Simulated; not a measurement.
# V4O10Na2, a composed functional: a self-consistent calculation at fixed positions

Program: an electronic-structure code (development build), plane waves with its own PAW datasets. The cell matches entry 2007864 of the Crystallography Open Database, at 1.000 times its volume per atom.

## Input

Lengths are in Å, energies in eV and positions fractional. Keys for the starting density, mixing and convergence are left out.

```yaml
crystal:
  lattice:
    - [11.311, 0.0, 0.0]
    - [0.0, 3.61, 0.0]
    - [0.0, 0.0, 4.8]
  atoms:
    - { symbol: V, position: [0.09788, 0.75, 0.60781], spin: 2.0 }
    - { symbol: V, position: [0.40212, 0.75, 0.60781], spin: -2.0 }
    - { symbol: V, position: [0.59788, 0.25, 0.39219], spin: 2.0 }
    - { symbol: V, position: [0.90212, 0.25, 0.39219], spin: -2.0 }
    - { symbol: O, position: [0.25, 0.75, 0.4805], spin: 0.0 }
    - { symbol: O, position: [0.75, 0.25, 0.5195], spin: 0.0 }
    - { symbol: O, position: [0.11452, 0.75, 0.94197], spin: 0.0 }
    - { symbol: O, position: [0.38548, 0.75, 0.94197], spin: 0.0 }
    - { symbol: O, position: [0.61452, 0.25, 0.05803], spin: 0.0 }
    - { symbol: O, position: [0.88548, 0.25, 0.05803], spin: 0.0 }
    - { symbol: O, position: [0.07302, 0.25, 0.48769], spin: 0.0 }
    - { symbol: O, position: [0.42698, 0.25, 0.48769], spin: 0.0 }
    - { symbol: O, position: [0.57302, 0.75, 0.51231], spin: 0.0 }
    - { symbol: O, position: [0.92698, 0.75, 0.51231], spin: 0.0 }
    - { symbol: Na, position: [0.25, 0.25, 0.1408], spin: 0.0 }
    - { symbol: Na, position: [0.75, 0.75, 0.8592], spin: 0.0 }
kpoints:
  mp_grid: { grid: [2, 5, 4], shift: [0.5, 0.0, 0.0] }
magnetization:
  spin_polarized: true
scf:
  occupations: { method: gaussian, width: 0.0913 }
hamiltonian:
  pseudopotentials: { kind: paw }
  xc: { exchange: { rpbe: 0.79, b88: 0.21 }, correlation: pbe }
basis:
  ecutwfc: 420
```

## Result

- Free energy: -20350.2134 eV per cell, -1271.8883 eV per atom (its zero depends on the PAW datasets)
- Energy extrapolated to zero smearing: -20350.2129 eV per cell
- Valence electrons: 130
- k-points at the start of the run: 9
- Spin: collinear
- Total spin moment of the cell: about -2.0 μB

Electrons near each atom are the smooth valence density's integral over a sphere (radii in Å: V 1.40, O 0.95, Na 1.40). The spheres may overlap, only waves up to 11 Å⁻¹ are summed, and the values aren't ionic charges. The spin moments are the program's own, from other spheres that don't overlap.

| Atom | Electrons | Spin moment, μB |
|---|---|---|
| V 1 | 14.10 | -0.37 |
| V 2 | 14.10 | -0.37 |
| V 3 | 14.10 | -0.37 |
| V 4 | 14.10 | -0.37 |
| O 5 | 5.76 | 0.06 |
| O 6 | 5.76 | 0.06 |
| O 7 | 5.72 | 0.03 |
| O 8 | 5.72 | 0.03 |
| O 9 | 5.72 | 0.03 |
| O 10 | 5.72 | 0.03 |
| O 11 | 5.78 | -0.01 |
| O 12 | 5.78 | -0.01 |
| O 13 | 5.78 | -0.01 |
| O 14 | 5.78 | -0.01 |
| Na 15 | 8.28 | 0.00 |
| Na 16 | 8.28 | 0.00 |

Long-wave Fourier components of the smooth valence density, as its integral over the cell times exp(-iG·r), in electrons:

| h k l | d, Å | Re | Im |
|---|---|---|---|
| 2 0 0 | 5.655 | 4.08 | 0.00 |
| 0 0 1 | 4.800 | -34.9 | 0.00 |
| 1 0 1 | 4.419 | 5.89 | 0.00 |
| 1 0 -1 | 4.419 | -5.89 | 0.00 |
| 2 0 1 | 3.660 | -18.3 | 0.00 |
| 2 0 -1 | 3.660 | -18.3 | 0.00 |
| 1 1 0 | 3.439 | 20.4 | 0.00 |
| 1 -1 0 | 3.439 | -20.4 | 0.00 |
| 3 0 1 | 2.965 | 35.1 | 0.00 |
| 3 0 -1 | 2.965 | -35.1 | 0.00 |
| 0 1 1 | 2.885 | -36.9 | 0.00 |
| 0 1 -1 | 2.885 | 36.9 | 0.00 |
| 4 0 0 | 2.828 | -23.7 | 0.00 |
| 1 1 1 | 2.796 | -12.6 | 0.00 |

This state isn't known to be the ground state.
